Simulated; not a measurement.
# Fe2Ge2Pb2, PBE: a self-consistent calculation at fixed positions

Program: an electronic-structure code (development build), plane waves with its own PAW datasets. The cell is a known structure type with other elements put in, then strained and with its atoms displaced. It was generated, and needn't be a real material.

## Input

Lengths are in Å, energies in eV and positions fractional. Keys for the starting density, mixing and convergence are left out.

```yaml
crystal:
  lattice:
    - [2.189625, 3.863234, -0.009646]
    - [-2.209416, 3.87466, -0.007388]
    - [-0.003588, -0.015628, 7.103661]
  atoms:
    - { symbol: Fe, position: [0.868825, 0.114609, 0.968592] }
    - { symbol: Fe, position: [0.932747, 0.021035, 0.462856] }
    - { symbol: Ge, position: [0.325043, 0.298926, 0.238055] }
    - { symbol: Ge, position: [0.646137, 0.632602, 0.780346] }
    - { symbol: Pb, position: [0.209915, 0.414256, 0.695695] }
    - { symbol: Pb, position: [0.663358, 0.718085, 0.16956] }
kpoints:
  mp_grid: { grid: [5, 5, 3], shift: [0.0, 0.0, 0.0] }
magnetization:
  spin_polarized: false
scf:
  occupations: { method: fermi_dirac }
  lower_state_search: "off"
hamiltonian:
  pseudopotentials: { kind: paw }
  xc: pbe
basis:
  ecutwfc: 420
```

## Result

- Free energy: -41354.4082 eV per cell, -6892.4014 eV per atom (its zero depends on the PAW datasets)
- Energy extrapolated to zero smearing: -41354.2166 eV per cell
- Valence electrons: 88
- k-points at the start of the run: 38
- Spin: not polarised

Electrons near each atom are the smooth valence density's integral over a sphere (radii in Å: Fe 1.40, Ge 1.40, Pb 1.40). The spheres may overlap, only waves up to 11 Å⁻¹ are summed, and the values aren't ionic charges.

| Atom | Electrons |
|---|---|
| Fe 1 | 15.44 |
| Fe 2 | 15.15 |
| Ge 3 | 13.15 |
| Ge 4 | 13.30 |
| Pb 5 | 12.29 |
| Pb 6 | 12.36 |

Long-wave Fourier components of the smooth valence density, as its integral over the cell times exp(-iG·r), in electrons:

| h k l | d, Å | Re | Im |
|---|---|---|---|
| 0 0 1 | 7.104 | 5.36 | 0.11 |
| 1 1 0 | 3.869 | 1.99 | 2.19 |
| 0 1 0 | 3.833 | 1.97 | -8.26 |
| 1 0 0 | 3.816 | 6.33 | 12.7 |
| 0 0 2 | 3.552 | -8.93 | -0.12 |
| 1 1 -1 | 3.404 | -8.53 | -13.3 |
| 1 1 1 | 3.391 | 5.88 | -3.33 |
| 0 1 -1 | 3.375 | 2.09 | 9.71 |
| 0 1 1 | 3.371 | -7.56 | -10.3 |
| 1 0 -1 | 3.366 | -3.12 | 7.65 |
| 1 0 1 | 3.357 | -10.9 | 14.3 |
| 1 1 -2 | 2.622 | 30.8 | -11.3 |
| 1 1 2 | 2.611 | 33.9 | 20.2 |
| 0 1 -2 | 2.607 | 26.7 | -16.5 |

This state isn't known to be the ground state.
